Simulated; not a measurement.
# BaAg2S2, HSE06: a self-consistent calculation at fixed positions

Program: an electronic-structure code (development build), plane waves with its own PAW datasets. The cell matches entry 1509711 of the Crystallography Open Database, at 0.983 times its volume per atom.

## Input

Lengths are in Å, energies in eV and positions fractional. Keys for the starting density, mixing and convergence are left out.

```yaml
crystal:
  lattice:
    - [4.360486, 0.0, 0.0]
    - [-2.180243, 3.776294, 0.0]
    - [0.0, 0.0, 7.152151]
  atoms:
    - { symbol: Ba, position: [0.0, 0.0, 0.0] }
    - { symbol: Ag, position: [0.3333, 0.6667, 0.6225] }
    - { symbol: Ag, position: [0.6667, 0.3333, 0.3775] }
    - { symbol: S, position: [0.3333, 0.6667, 0.2529] }
    - { symbol: S, position: [0.6667, 0.3333, 0.7471] }
kpoints:
  mp_grid: { grid: [3, 3, 2], shift: [0, 0, 0] }
magnetization:
  spin_polarized: false
scf:
  occupations: { method: fermi_dirac, width: 0.118 }
hamiltonian:
  pseudopotentials: { kind: paw }
  xc: hse06
basis:
  ecutwfc: 420
```

## Result

The hybrid ran on the mesh above. Its free energy and density were then corrected to a 5×5×3 mesh, by adding the change that a PBE run showed between the two meshes.

- Free energy: -22952.1193 eV per cell, -4590.4239 eV per atom (its zero depends on the PAW datasets)
- Valence electrons: 60
- k-points at the start of the run: 8
- Spin: not polarised

Electrons near each atom are the smooth valence density's integral over a sphere (radii in Å: Ba 1.40, Ag 1.40, S 1.32). The spheres may overlap, only waves up to 11 Å⁻¹ are summed, and the values aren't ionic charges.

| Atom | Electrons |
|---|---|
| Ba 1 | 7.39 |
| Ag 2 | 18.02 |
| Ag 3 | 18.02 |
| S 4 | 5.37 |
| S 5 | 5.37 |

Long-wave Fourier components of the smooth valence density, as its integral over the cell times exp(-iG·r), in electrons:

| h k l | d, Å | Re | Im |
|---|---|---|---|
| 0 0 1 | 7.152 | -17.4 | 0.00 |
| 1 0 0 | 3.776 | -13.3 | 0.00 |
| 0 1 0 | 3.776 | -13.3 | 0.00 |
| 1 -1 0 | 3.776 | -13.4 | 0.00 |
| 0 0 2 | 3.576 | -1.52 | 0.00 |
| 0 1 1 | 3.339 | 2.96 | 0.00 |
| 0 1 -1 | 3.339 | 24.8 | 0.00 |
| 1 0 1 | 3.339 | 24.8 | 0.00 |
| 1 0 -1 | 3.339 | 2.96 | 0.00 |
| 1 -1 1 | 3.339 | 2.97 | 0.00 |
| 1 -1 -1 | 3.339 | 24.8 | 0.00 |
| 1 0 2 | 2.597 | -15.4 | 0.00 |
| 1 0 -2 | 2.597 | 23.7 | 0.00 |
| 0 1 2 | 2.597 | 23.7 | 0.00 |

This state isn't known to be the ground state.
